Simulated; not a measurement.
# Ag2, HSE06 with spin-orbit coupling: a self-consistent calculation at fixed positions

Program: an electronic-structure code (development build), plane waves with its own PAW datasets. The cell is a known structure type with other elements put in, at an estimated volume. It was generated, and needn't be a real material.

## Input

Lengths are in Å, energies in eV and positions fractional. Keys for the starting density, mixing and convergence are left out.

```yaml
crystal:
  lattice:
    - [2.75237, 0.0, 0.0]
    - [1.37618, 2.383625, 0.0]
    - [0.0, 0.0, 5.190509]
  atoms:
    - { symbol: Ag, position: [0.66666, 0.66667, 0.25] }
    - { symbol: Ag, position: [0.33333, 0.33333, 0.75] }
kpoints:
  mp_grid: { grid: [5, 5, 2], shift: [0, 0, 0] }
magnetization:
  noncollinear: true
  spin_orbit: true
scf:
  occupations: { method: fermi_dirac }
hamiltonian:
  pseudopotentials: { kind: paw_fr }
  xc: hse06
basis:
  ecutwfc: 420
```

## Result

The hybrid ran on the mesh above. Its free energy and density were then corrected to a 7×7×4 mesh, by adding the change that a PBE run showed between the two meshes.

- Free energy: -15185.5680 eV per cell, -7592.7840 eV per atom (its zero depends on the PAW datasets)
- Valence electrons: 38
- k-points at the start of the run: 10
- Spin: spinor wavefunctions, with every site's spin moment under 0.01 μB

Electrons near each atom are the smooth valence density's integral over a sphere (radii in Å: Ag 1.40). The spheres may overlap, only waves up to 11 Å⁻¹ are summed, and the values aren't ionic charges.

| Atom | Electrons |
|---|---|
| Ag 1 | 18.16 |
| Ag 2 | 18.16 |

Long-wave Fourier components of the smooth valence density, as its integral over the cell times exp(-iG·r), in electrons:

| h k l | d, Å | Re | Im |
|---|---|---|---|
| 0 0 2 | 2.595 | -22.5 | 0.00 |
| 1 0 0 | 2.384 | -10.3 | 0.00 |
| 1 1 0 | 2.384 | -10.3 | 0.00 |
| 0 1 0 | 2.384 | -10.3 | 0.00 |
| 1 0 1 | 2.166 | 16.1 | 0.00 |
| 1 0 -1 | 2.166 | -16.1 | 0.00 |
| 1 1 1 | 2.166 | -16.1 | 0.00 |
| 1 1 -1 | 2.166 | 16.1 | 0.00 |
| 0 1 1 | 2.166 | 16.1 | 0.00 |
| 0 1 -1 | 2.166 | -16.1 | 0.00 |
| 1 1 2 | 1.756 | 6.89 | 0.00 |
| 1 1 -2 | 1.756 | 6.89 | 0.00 |
| 0 1 2 | 1.756 | 6.89 | 0.00 |
| 0 1 -2 | 1.756 | 6.89 | 0.00 |

This state isn't known to be the ground state.
